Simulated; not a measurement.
# F6TiAg, r2SCAN +U: a self-consistent calculation at fixed positions

Program: an electronic-structure code (development build), plane waves with its own PAW datasets. The cell matches entry 1509334 of the Crystallography Open Database, at 0.991 times its volume per atom.

## Input

Lengths are in Å, energies in eV and positions fractional. Keys for the starting density, mixing and convergence are left out.

```yaml
crystal:
  lattice:
    - [5.1447674, 0.0, 0.0]
    - [-2.45297724, 4.52346695, 0.0]
    - [-0.12540869, -2.98818261, 4.80320869]
  atoms:
    - { symbol: F, position: [0.5802, 0.4397, 0.7236] }
    - { symbol: F, position: [0.4198, 0.5603, 0.2764] }
    - { symbol: Ti, position: [0.5, 0.0, 0.5] }
    - { symbol: F, position: [0.2685, 0.8775, 0.7277] }
    - { symbol: F, position: [0.7315, 0.1225, 0.2723] }
    - { symbol: F, position: [0.8632, 0.1258, 0.7329] }
    - { symbol: F, position: [0.1368, 0.8742, 0.2671] }
    - { symbol: Ag, position: [0.0, 0.0, 0.0] }
kpoints:
  mp_grid: { grid: [4, 5, 4], shift: [0.5, 0.5, 0.0] }
magnetization:
  spin_polarized: true
scf:
  occupations: { method: fermi_dirac }
hamiltonian:
  pseudopotentials: { kind: paw }
  xc: r2scan
  hubbard:
    projectors: all-electron-ortho-atomic
    sites: [{ species: Ti, l: d, u_eff: 4.16 }]
basis:
  ecutwfc: 500
```

## Result

- Free energy: -14968.3453 eV per cell, -1871.0432 eV per atom (its zero depends on the PAW datasets)
- Energy extrapolated to zero smearing: -14968.3277 eV per cell
- Valence electrons: 73
- k-points at the start of the run: 40
- Spin: collinear
- Total spin moment of the cell: about 1.0 μB

Electrons near each atom are the smooth valence density's integral over a sphere (radii in Å: F 0.96, Ti 1.40, Ag 1.40). The spheres may overlap, only waves up to 11 Å⁻¹ are summed, and the values aren't ionic charges. The spin moments are the program's own, from other spheres that don't overlap.

| Atom | Electrons | Spin moment, μB |
|---|---|---|
| F 1 | 6.77 | 0.01 |
| F 2 | 6.77 | 0.01 |
| Ti 3 | 12.21 | 0.01 |
| F 4 | 6.75 | 0.06 |
| F 5 | 6.75 | 0.06 |
| F 6 | 6.75 | 0.09 |
| F 7 | 6.75 | 0.09 |
| Ag 8 | 17.81 | 0.63 |

Eigenvalues of the Hubbard occupation matrices (spin up; spin down):

- Ti 3 3d: 0.13 0.14 0.14 0.24 0.26; 0.12 0.14 0.14 0.24 0.26

Long-wave Fourier components of the smooth valence density, as the integral over the cell of the density times exp(-iG·r), in electrons:

| h k l | d, Å | Re | Im |
|---|---|---|---|
| 0 0 1 | 4.803 | 1.26 | 0.00 |
| 0 1 -1 | 4.309 | 1.34 | 0.00 |
| 1 0 0 | 4.308 | 2.10 | 0.00 |
| 1 -1 0 | 4.240 | 3.69 | 0.00 |
| 0 1 0 | 3.841 | 28.4 | 0.00 |
| 1 0 -1 | 3.840 | 26.5 | 0.00 |
| 1 -1 1 | 3.750 | 27.2 | 0.00 |
| 0 1 -2 | 2.810 | 14.2 | 0.00 |
| 1 0 1 | 2.810 | 16.9 | 0.00 |
| 1 -1 -1 | 2.808 | 14.4 | 0.00 |
| 1 1 -1 | 2.632 | 5.48 | 0.00 |
| 1 -2 1 | 2.572 | 3.37 | 0.00 |
| 2 -1 0 | 2.571 | 2.08 | 0.00 |
| 0 1 1 | 2.437 | 8.16 | 0.00 |

This state isn't known to be the ground state.
